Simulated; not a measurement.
# O6W2, r2SCAN: a self-consistent calculation at fixed positions

Program: an electronic-structure code (development build), plane waves with its own PAW datasets. The cell is strained, with displaced atoms. It was generated, and needn't be a real material.

## Input

Lengths are in Å, energies in eV and positions fractional. Keys for the starting density, mixing and convergence are left out.

```yaml
crystal:
  lattice:
    - [5.52738093, -0.02332761, -0.07211562]
    - [-0.02332761, 5.49321514, 0.00334116]
    - [-0.04859176, 0.00225128, 3.72901106]
  atoms:
    - { symbol: O, position: [0.24566787, 0.25795729, 0.45710103] }
    - { symbol: O, position: [0.76528477, 0.74785478, 0.51988189] }
    - { symbol: W, position: [0.25165367, 0.25824258, 0.93957185] }
    - { symbol: W, position: [0.7526563, 0.74771987, 0.08195623] }
    - { symbol: O, position: [0.00088264, 0.99917842, 0.01158762] }
    - { symbol: O, position: [0.49702369, 0.00226191, 0.99534469] }
    - { symbol: O, position: [0.50578801, 0.50066767, 0.00287332] }
    - { symbol: O, position: [0.00754706, 0.49684143, 0.99477978] }
kpoints:
  mp_grid: { grid: [3, 4, 5], shift: [0.5, 0.0, 0.5] }
magnetization:
  spin_polarized: false
scf:
  occupations: { method: cold, width: 0.047 }
  lower_state_search: "off"
hamiltonian:
  pseudopotentials: { kind: paw }
  xc: r2scan
basis:
  ecutwfc: 500
```

## Result

- Free energy: -24207.6196 eV per cell, -3025.9524 eV per atom (its zero depends on the PAW datasets)
- Energy extrapolated to zero smearing: -24207.6196 eV per cell
- Valence electrons: 64
- k-points at the start of the run: 31
- Spin: not polarised

Electrons near each atom are the smooth valence density's integral over a sphere (radii in Å: O 0.95, W 1.40). The spheres may overlap, only waves up to 11 Å⁻¹ are summed, and the values aren't ionic charges.

| Atom | Electrons |
|---|---|
| O 1 | 5.89 |
| O 2 | 6.01 |
| W 3 | 13.32 |
| W 4 | 13.61 |
| O 5 | 5.74 |
| O 6 | 5.72 |
| O 7 | 5.79 |
| O 8 | 5.77 |

Long-wave Fourier components of the smooth valence density, as the integral over the cell of the density times exp(-iG·r), in electrons:

| h k l | d, Å | Re | Im |
|---|---|---|---|
| 1 0 0 | 5.526 | 0.76 | -0.26 |
| 0 1 0 | 5.493 | -1.03 | -0.16 |
| 1 -1 0 | 3.912 | 27.8 | -0.10 |
| 1 1 0 | 3.879 | -27.7 | 1.02 |
| 0 0 1 | 3.728 | 25.7 | -1.94 |
| 1 0 -1 | 3.128 | -5.16 | -0.35 |
| 0 1 1 | 3.086 | 4.39 | -0.92 |
| 0 1 -1 | 3.083 | -4.72 | -0.31 |
| 1 0 1 | 3.054 | 3.98 | -0.94 |
| 2 0 0 | 2.763 | -4.29 | 0.32 |
| 0 2 0 | 2.747 | -4.24 | 0.86 |
| 1 -1 -1 | 2.725 | 3.20 | 2.26 |
| 1 1 -1 | 2.712 | -2.91 | -0.89 |
| 1 -1 1 | 2.673 | 2.94 | -1.84 |

This state isn't known to be the ground state.
